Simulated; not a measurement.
# Ca2Sn2Si2O10, PBE: a self-consistent calculation at fixed positions

Program: an electronic-structure code (development build), plane waves with its own PAW datasets. The cell matches entry 9006655 of the Crystallography Open Database, at 1.027 times its volume per atom.

## Input

Lengths are in Å, energies in eV and positions fractional. Keys for the starting density, mixing and convergence are left out.

```yaml
crystal:
  lattice:
    - [-7.230446, 0.0, 0.0]
    - [-1.337658, -4.495447, 3.097076]
    - [-1.337658, 4.495447, 3.097076]
  atoms:
    - { symbol: Ca, position: [0.75, 0.8369, 0.1631] }
    - { symbol: Ca, position: [0.25, 0.1631, 0.8369] }
    - { symbol: Sn, position: [0.5, 0.5, 0.5] }
    - { symbol: Sn, position: [0.0, 0.5, 0.5] }
    - { symbol: Si, position: [0.25, 0.8184, 0.1816] }
    - { symbol: Si, position: [0.75, 0.1816, 0.8184] }
    - { symbol: O, position: [0.25, 0.4136, 0.5864] }
    - { symbol: O, position: [0.75, 0.5864, 0.4136] }
    - { symbol: O, position: [0.0879, 0.1069, 0.2435] }
    - { symbol: O, position: [0.4121, 0.7565, 0.8931] }
    - { symbol: O, position: [0.9121, 0.8931, 0.7565] }
    - { symbol: O, position: [0.5879, 0.2435, 0.1069] }
    - { symbol: O, position: [0.6278, 0.1793, 0.6037] }
    - { symbol: O, position: [0.8722, 0.3963, 0.8207] }
    - { symbol: O, position: [0.3722, 0.8207, 0.3963] }
    - { symbol: O, position: [0.1278, 0.6037, 0.1793] }
kpoints:
  mp_grid: { grid: [3, 4, 4], shift: [0.0, 0.5, 0.5] }
magnetization:
  spin_polarized: false
scf:
  occupations: { method: fermi_dirac }
  lower_state_search: "off"
hamiltonian:
  pseudopotentials: { kind: paw }
  xc: pbe
basis:
  ecutwfc: 420
```

## Result

- Free energy: -22643.1367 eV per cell, -1415.1960 eV per atom (its zero depends on the PAW datasets)
- Energy extrapolated to zero smearing: -22643.1367 eV per cell
- Valence electrons: 116
- k-points at the start of the run: 16
- Spin: not polarised

Electrons near each atom are the smooth valence density's integral over a sphere (radii in Å: Ca 1.40, Sn 1.40, Si 1.40, O 0.95). The spheres may overlap, only waves up to 11 Å⁻¹ are summed, and the values aren't ionic charges.

| Atom | Electrons |
|---|---|
| Ca 1 | 8.48 |
| Ca 2 | 8.48 |
| Sn 3 | 12.73 |
| Sn 4 | 12.73 |
| Si 5 | 6.87 |
| Si 6 | 6.87 |
| O 7 | 5.80 |
| O 8 | 5.80 |
| O 9 | 5.83 |
| O 10 | 5.83 |
| O 11 | 5.83 |
| O 12 | 5.83 |
| O 13 | 5.83 |
| O 14 | 5.83 |
| O 15 | 5.83 |
| O 16 | 5.83 |

Long-wave Fourier components of the smooth valence density, as its integral over the cell times exp(-iG·r), in electrons:

| h k l | d, Å | Re | Im |
|---|---|---|---|
| 0 0 1 | 5.101 | -16.4 | 0.00 |
| 0 1 0 | 5.101 | -16.4 | 0.00 |
| 1 0 1 | 4.889 | 2.96 | 0.00 |
| 1 1 0 | 4.889 | -2.96 | 0.00 |
| 0 1 -1 | 4.495 | 11.4 | 0.00 |
| 1 1 -1 | 3.722 | 1.08 | 0.00 |
| 1 -1 1 | 3.722 | -1.08 | 0.00 |
| 1 0 -1 | 3.526 | 1.37 | 0.00 |
| 1 -1 0 | 3.526 | -1.37 | 0.00 |
| 2 0 1 | 3.321 | -29.4 | 0.00 |
| 2 1 0 | 3.321 | -29.4 | 0.00 |
| 2 0 0 | 3.319 | 0.96 | 0.00 |
| 0 1 1 | 3.097 | 32.1 | 0.00 |
| 2 1 1 | 2.913 | -6.32 | 0.00 |

This state isn't known to be the ground state.
